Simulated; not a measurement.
# K2F6CrAg, PBE with on-site exact exchange: a self-consistent calculation at fixed positions

Program: an electronic-structure code (development build), plane waves with its own PAW datasets. The cell is a known structure type with other elements put in, at an estimated volume. It was generated, and needn't be a real material.

## Input

Lengths are in Å, energies in eV and positions fractional. Keys for the starting density, mixing and convergence are left out.

```yaml
crystal:
  lattice:
    - [0.0, 4.16249719, 4.16249719]
    - [4.16249719, 0.0, 4.16249719]
    - [4.16249719, 4.16249719, 0.0]
  atoms:
    - { symbol: K, position: [0.25, 0.25, 0.25] }
    - { symbol: K, position: [0.75, 0.75, 0.75] }
    - { symbol: F, position: [0.762, 0.238, 0.238] }
    - { symbol: F, position: [0.238, 0.762, 0.238] }
    - { symbol: F, position: [0.238, 0.762, 0.762] }
    - { symbol: F, position: [0.762, 0.238, 0.762] }
    - { symbol: F, position: [0.238, 0.238, 0.762] }
    - { symbol: F, position: [0.762, 0.762, 0.238] }
    - { symbol: Cr, position: [0.0, 0.0, 0.0] }
    - { symbol: Ag, position: [0.5, 0.5, 0.5] }
kpoints:
  mp_grid: { grid: [4, 4, 4], shift: [0.0, 0.0, 0.0] }
magnetization:
  spin_polarized: true
scf:
  occupations: { method: fermi_dirac }
hamiltonian:
  pseudopotentials: { kind: paw }
  xc: pbe
  hubbard:
    projectors: all-electron-ortho-atomic
    sites: [{ species: Cr, l: d, exx: { coeff: 0.17 } }]
basis:
  ecutwfc: 420
```

## Result

- Free energy: -18897.7775 eV per cell, -1889.7778 eV per atom (its zero depends on the PAW datasets)
- Energy extrapolated to zero smearing: -18897.7774 eV per cell
- Valence electrons: 93
- k-points at the start of the run: 8
- Spin: collinear
- Total spin moment of the cell: about 3.0 μB

Electrons near each atom are the smooth valence density's integral over a sphere (radii in Å: K 1.40, F 0.96, Cr 1.40, Ag 1.40). The spheres may overlap, only waves up to 11 Å⁻¹ are summed, and the values aren't ionic charges. The spin moments are the program's own, from other spheres that don't overlap.

| Atom | Electrons | Spin moment, μB |
|---|---|---|
| K 1 | 7.81 | 0.00 |
| K 2 | 7.81 | 0.00 |
| F 3 | 6.73 | 0.00 |
| F 4 | 6.73 | 0.00 |
| F 5 | 6.73 | 0.00 |
| F 6 | 6.73 | 0.00 |
| F 7 | 6.73 | 0.00 |
| F 8 | 6.73 | 0.00 |
| Cr 9 | 13.72 | 2.52 |
| Ag 10 | 18.21 | -0.06 |

Eigenvalues of the Hubbard occupation matrices (spin up; spin down):

- Cr 9 3d: 0.29 0.29 0.98 0.98 0.98; 0.08 0.08 0.08 0.19 0.19

Long-wave Fourier components of the smooth valence density, as its integral over the cell times exp(-iG·r), in electrons:

| h k l | d, Å | Re | Im |
|---|---|---|---|
| 0 0 1 | 4.806 | -1.60 | 0.00 |
| 0 1 0 | 4.806 | -1.60 | 0.00 |
| 1 0 0 | 4.806 | -1.60 | 0.00 |
| 1 1 1 | 4.806 | -1.60 | 0.00 |
| 0 1 1 | 4.162 | 25.9 | 0.00 |
| 1 0 1 | 4.162 | 25.9 | 0.00 |
| 1 1 0 | 4.162 | 25.9 | 0.00 |
| 0 1 -1 | 2.943 | 20.9 | 0.00 |
| 1 0 -1 | 2.943 | 20.9 | 0.00 |
| 1 1 2 | 2.943 | 20.9 | 0.00 |
| 1 2 1 | 2.943 | 20.9 | 0.00 |
| 1 -1 0 | 2.943 | 20.9 | 0.00 |
| 2 1 1 | 2.943 | 20.9 | 0.00 |
| 0 1 2 | 2.510 | -3.60 | 0.00 |

This state isn't known to be the ground state.
